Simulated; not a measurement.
# Cs2Sm2Zn2Se6, r2SCAN: a self-consistent calculation at fixed positions

Program: an electronic-structure code (development build), plane waves with its own PAW datasets. The cell is a known structure type with other elements put in, then strained and with its atoms displaced. It was generated, and needn't be a real material.

## Input

Lengths are in Å, energies in eV and positions fractional. Keys for the starting density, mixing and convergence are left out.

```yaml
crystal:
  lattice:
    - [4.201642, -0.175453, -0.012162]
    - [2.432606, -8.483152, 0.048272]
    - [0.032121, 0.07591, -11.080091]
  atoms:
    - { symbol: Cs, position: [0.745975, 0.534246, 0.72554] }
    - { symbol: Cs, position: [0.237588, 0.479857, 0.276576] }
    - { symbol: Sm, position: [0.958758, 0.037025, 0.980413] }
    - { symbol: Sm, position: [0.991394, 0.017349, 0.5143] }
    - { symbol: Zn, position: [0.446965, 0.071614, 0.735982] }
    - { symbol: Zn, position: [0.545116, 0.943907, 0.236963] }
    - { symbol: Se, position: [0.383937, 0.225871, 0.944303] }
    - { symbol: Se, position: [0.635858, 0.776973, 0.439216] }
    - { symbol: Se, position: [0.600321, 0.769328, 0.04085] }
    - { symbol: Se, position: [0.302601, 0.231719, 0.576002] }
    - { symbol: Se, position: [0.023903, 0.863219, 0.756886] }
    - { symbol: Se, position: [0.046125, 0.107223, 0.206064] }
kpoints:
  mp_grid: { grid: [5, 2, 2], shift: [0.0, 0.5, 0.5] }
magnetization:
  spin_polarized: false
scf:
  occupations: { method: gaussian, width: 0.0125 }
  lower_state_search: standard
hamiltonian:
  pseudopotentials: { kind: paw }
  xc: r2scan
basis:
  ecutwfc: 500
```

## Result

- Free energy: -67413.8900 eV per cell, -5617.8242 eV per atom (its zero depends on the PAW datasets)
- Energy extrapolated to zero smearing: -67413.8890 eV per cell
- Valence electrons: 170
- k-points at the start of the run: 10
- Spin: not polarised

Electrons near each atom are the smooth valence density's integral over a sphere (radii in Å: Cs 1.40, Sm 1.40, Zn 1.40, Se 1.40). The spheres may overlap, only waves up to 11 Å⁻¹ are summed, and the values aren't ionic charges.

| Atom | Electrons |
|---|---|
| Cs 1 | 6.67 |
| Cs 2 | 6.67 |
| Sm 3 | 13.82 |
| Sm 4 | 13.65 |
| Zn 5 | 11.32 |
| Zn 6 | 11.31 |
| Se 7 | 15.19 |
| Se 8 | 15.03 |
| Se 9 | 14.94 |
| Se 10 | 15.26 |
| Se 11 | 15.07 |
| Se 12 | 15.29 |

Long-wave Fourier components of the smooth valence density, as the integral over the cell of the density times exp(-iG·r), in electrons:

| h k l | d, Å | Re | Im |
|---|---|---|---|
| 0 0 1 | 11.079 | 3.67 | 6.50 |
| 0 1 0 | 8.374 | 64.5 | -3.10 |
| 0 1 -1 | 6.725 | -2.26 | -4.26 |
| 0 1 1 | 6.637 | 13.0 | -1.86 |
| 0 0 2 | 5.540 | 8.09 | -8.43 |
| 0 1 -2 | 4.649 | 11.9 | 3.49 |
| 0 1 2 | 4.591 | -7.22 | -9.59 |
| 0 2 0 | 4.187 | -5.76 | -8.79 |
| 1 1 0 | 4.146 | -24.5 | -7.33 |
| 1 0 0 | 3.990 | -4.20 | -6.09 |
| 0 2 -1 | 3.934 | -0.47 | 0.18 |
| 0 2 1 | 3.899 | -4.83 | -12.2 |
| 1 1 1 | 3.887 | -13.8 | 2.74 |
| 1 1 -1 | 3.879 | 26.3 | -1.65 |

This state isn't known to be the ground state. Spin polarisation was switched off, and a magnetic state may lie much lower.
